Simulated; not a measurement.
# As8F2, BLYP: a self-consistent calculation at fixed positions

Program: an electronic-structure code (development build), plane waves with its own PAW datasets. The cell is a known structure type with other elements put in, then strained and with its atoms displaced. It was generated, and needn't be a real material.

## Input

Lengths are in Å, energies in eV and positions fractional. Keys for the starting density, mixing and convergence are left out.

```yaml
crystal:
  lattice:
    - [5.327132, -0.002584, -0.004205]
    - [-0.002554, 5.263251, 0.002235]
    - [-1.179615, 0.00384, 7.698695]
  atoms:
    - { symbol: As, position: [0.757598, 0.292739, 0.749748] }
    - { symbol: As, position: [0.247081, 0.793594, 0.750282] }
    - { symbol: As, position: [0.249601, 0.710602, 0.251852] }
    - { symbol: As, position: [0.751284, 0.214984, 0.242499] }
    - { symbol: As, position: [0.602437, 0.88909, 0.398744] }
    - { symbol: As, position: [0.398901, 0.386462, 0.105769] }
    - { symbol: As, position: [0.396928, 0.115191, 0.599756] }
    - { symbol: As, position: [0.60663, 0.606267, 0.903542] }
    - { symbol: F, position: [0.002535, 0.002381, 0.005628] }
    - { symbol: F, position: [0.013827, 0.497251, 0.500707] }
kpoints:
  mp_grid: { grid: [4, 4, 3], shift: [0.0, 0.5, 0.5] }
magnetization:
  spin_polarized: false
scf:
  occupations: { method: fermi_dirac }
  lower_state_search: "off"
hamiltonian:
  pseudopotentials: { kind: paw }
  xc: blyp
basis:
  ecutwfc: 420
```

## Result

- Free energy: -40548.3074 eV per cell, -4054.8307 eV per atom (its zero depends on the PAW datasets)
- Energy extrapolated to zero smearing: -40548.2041 eV per cell
- Valence electrons: 134
- k-points at the start of the run: 24
- Spin: not polarised

Electrons near each atom are the smooth valence density's integral over a sphere (radii in Å: As 1.40, F 0.96). The spheres may overlap, only waves up to 11 Å⁻¹ are summed, and the values aren't ionic charges.

| Atom | Electrons |
|---|---|
| As 1 | 14.08 |
| As 2 | 14.03 |
| As 3 | 14.10 |
| As 4 | 14.12 |
| As 5 | 14.36 |
| As 6 | 14.45 |
| As 7 | 14.35 |
| As 8 | 14.35 |
| F 9 | 6.58 |
| F 10 | 6.58 |

Long-wave Fourier components of the smooth valence density, as its integral over the cell times exp(-iG·r), in electrons:

| h k l | d, Å | Re | Im |
|---|---|---|---|
| 0 0 1 | 7.698 | 0.42 | -0.95 |
| 1 0 0 | 5.265 | -26.9 | -0.35 |
| 0 1 0 | 5.263 | -0.61 | -1.03 |
| 1 0 -1 | 4.691 | 0.28 | 0.55 |
| 0 1 1 | 4.346 | -16.8 | -0.30 |
| 0 1 -1 | 4.343 | -17.1 | -0.65 |
| 1 0 1 | 4.067 | 0.04 | 2.80 |
| 0 0 2 | 3.849 | -19.8 | -1.62 |
| 1 -1 0 | 3.724 | -25.8 | -0.80 |
| 1 1 0 | 3.721 | 26.0 | -0.67 |
| 1 -1 -1 | 3.504 | 10.1 | -0.72 |
| 1 1 -1 | 3.500 | 10.9 | -0.57 |
| 1 0 -2 | 3.360 | 24.1 | 0.17 |
| 1 -1 1 | 3.218 | 53.4 | -1.46 |

This state isn't known to be the ground state.
